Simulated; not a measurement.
# LuRh, PBE: a self-consistent calculation at fixed positions

Program: an electronic-structure code (development build), plane waves with its own PAW datasets. The cell matches entry 2310896 of the Crystallography Open Database, at 1.007 times its volume per atom.

## Input

Lengths are in Å, energies in eV and positions fractional. Keys for the starting density, mixing and convergence are left out.

```yaml
crystal:
  lattice:
    - [3.340013, 0.0, 0.0]
    - [0.0, 3.340013, 0.0]
    - [0.0, 0.0, 3.340013]
  atoms:
    - { symbol: Lu, position: [0.0, 0.0, 0.0] }
    - { symbol: Rh, position: [0.5, 0.5, 0.5] }
kpoints:
  mp_grid: { grid: [5, 5, 5], shift: [0.5, 0.5, 0.5] }
magnetization:
  spin_polarized: false
scf:
  occupations: { method: fermi_dirac, width: 0.0224 }
  lower_state_search: "off"
hamiltonian:
  pseudopotentials: { kind: paw }
  xc: pbe
basis:
  ecutwfc: 420
```

## Result

- Free energy: -21136.9753 eV per cell, -10568.4876 eV per atom (its zero depends on the PAW datasets)
- Energy extrapolated to zero smearing: -21136.9714 eV per cell
- Valence electrons: 42
- k-points at the start of the run: 10
- Spin: not polarised

Electrons near each atom are the smooth valence density's integral over a sphere (radii in Å: Lu 1.40, Rh 1.40). The spheres may overlap, only waves up to 11 Å⁻¹ are summed, and the values aren't ionic charges.

| Atom | Electrons |
|---|---|
| Lu 1 | 23.08 |
| Rh 2 | 16.27 |

Long-wave Fourier components of the smooth valence density, as its integral over the cell times exp(-iG·r), in electrons:

| h k l | d, Å | Re | Im |
|---|---|---|---|
| 0 0 1 | 3.340 | 6.58 | 0.00 |
| 0 1 0 | 3.340 | 6.58 | 0.00 |
| 1 0 0 | 3.340 | 6.58 | 0.00 |
| 0 1 1 | 2.362 | 22.9 | 0.00 |
| 0 1 -1 | 2.362 | 22.9 | 0.00 |
| 1 0 1 | 2.362 | 22.9 | 0.00 |
| 1 0 -1 | 2.362 | 22.9 | 0.00 |
| 1 1 0 | 2.362 | 22.9 | 0.00 |
| 1 -1 0 | 2.362 | 22.9 | 0.00 |
| 1 1 1 | 1.928 | 5.87 | 0.00 |
| 1 1 -1 | 1.928 | 5.87 | 0.00 |
| 1 -1 1 | 1.928 | 5.87 | 0.00 |
| 1 -1 -1 | 1.928 | 5.87 | 0.00 |
| 0 0 2 | 1.670 | 14.9 | 0.00 |

This state isn't known to be the ground state.
